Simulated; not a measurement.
# Rh3Np, PBE: a self-consistent calculation at fixed positions

Program: an electronic-structure code (development build), plane waves with its own PAW datasets. The cell matches entry 1523565 of the Crystallography Open Database, at 1.017 times its volume per atom.

## Input

Lengths are in Å, energies in eV and positions fractional. Keys for the starting density, mixing and convergence are left out.

```yaml
crystal:
  lattice:
    - [4.056663, 0.0, 0.0]
    - [0.0, 4.056663, 0.0]
    - [0.0, 0.0, 4.056663]
  atoms:
    - { symbol: Rh, position: [0.0, 0.5, 0.5] }
    - { symbol: Rh, position: [0.5, 0.0, 0.5] }
    - { symbol: Rh, position: [0.5, 0.5, 0.0] }
    - { symbol: Np, position: [0.0, 0.0, 0.0] }
kpoints:
  mp_grid: { grid: [5, 5, 5], shift: [0.5, 0.5, 0.5] }
magnetization:
  spin_polarized: false
scf:
  occupations: { method: fermi_dirac }
  lower_state_search: "off"
hamiltonian:
  pseudopotentials: { kind: paw }
  xc: pbe
basis:
  ecutwfc: 420
```

## Result

- Free energy: -33774.8487 eV per cell, -8443.7122 eV per atom (its zero depends on the PAW datasets)
- Energy extrapolated to zero smearing: -33774.6823 eV per cell
- Valence electrons: 66
- k-points at the start of the run: 10
- Spin: not polarised

Electrons near each atom are the smooth valence density's integral over a sphere (radii in Å: Rh 1.40, Np 1.40). The spheres may overlap, only waves up to 11 Å⁻¹ are summed, and the values aren't ionic charges.

| Atom | Electrons |
|---|---|
| Rh 1 | 16.31 |
| Rh 2 | 16.31 |
| Rh 3 | 16.31 |
| Np 4 | 12.26 |

Long-wave Fourier components of the smooth valence density, as the integral over the cell of the density times exp(-iG·r), in electrons:

| h k l | d, Å | Re | Im |
|---|---|---|---|
| 0 0 1 | 4.057 | -3.86 | 0.00 |
| 0 1 0 | 4.057 | -3.86 | 0.00 |
| 1 0 0 | 4.057 | -3.86 | 0.00 |
| 0 1 1 | 2.869 | -4.29 | 0.00 |
| 0 1 -1 | 2.869 | -4.29 | 0.00 |
| 1 0 1 | 2.869 | -4.29 | 0.00 |
| 1 0 -1 | 2.869 | -4.29 | 0.00 |
| 1 1 0 | 2.869 | -4.29 | 0.00 |
| 1 -1 0 | 2.869 | -4.29 | 0.00 |
| 1 1 1 | 2.342 | 28.9 | 0.00 |
| 1 1 -1 | 2.342 | 28.9 | 0.00 |
| 1 -1 1 | 2.342 | 28.9 | 0.00 |
| 1 -1 -1 | 2.342 | 28.9 | 0.00 |
| 0 0 2 | 2.028 | 23.2 | 0.00 |

This state isn't known to be the ground state.
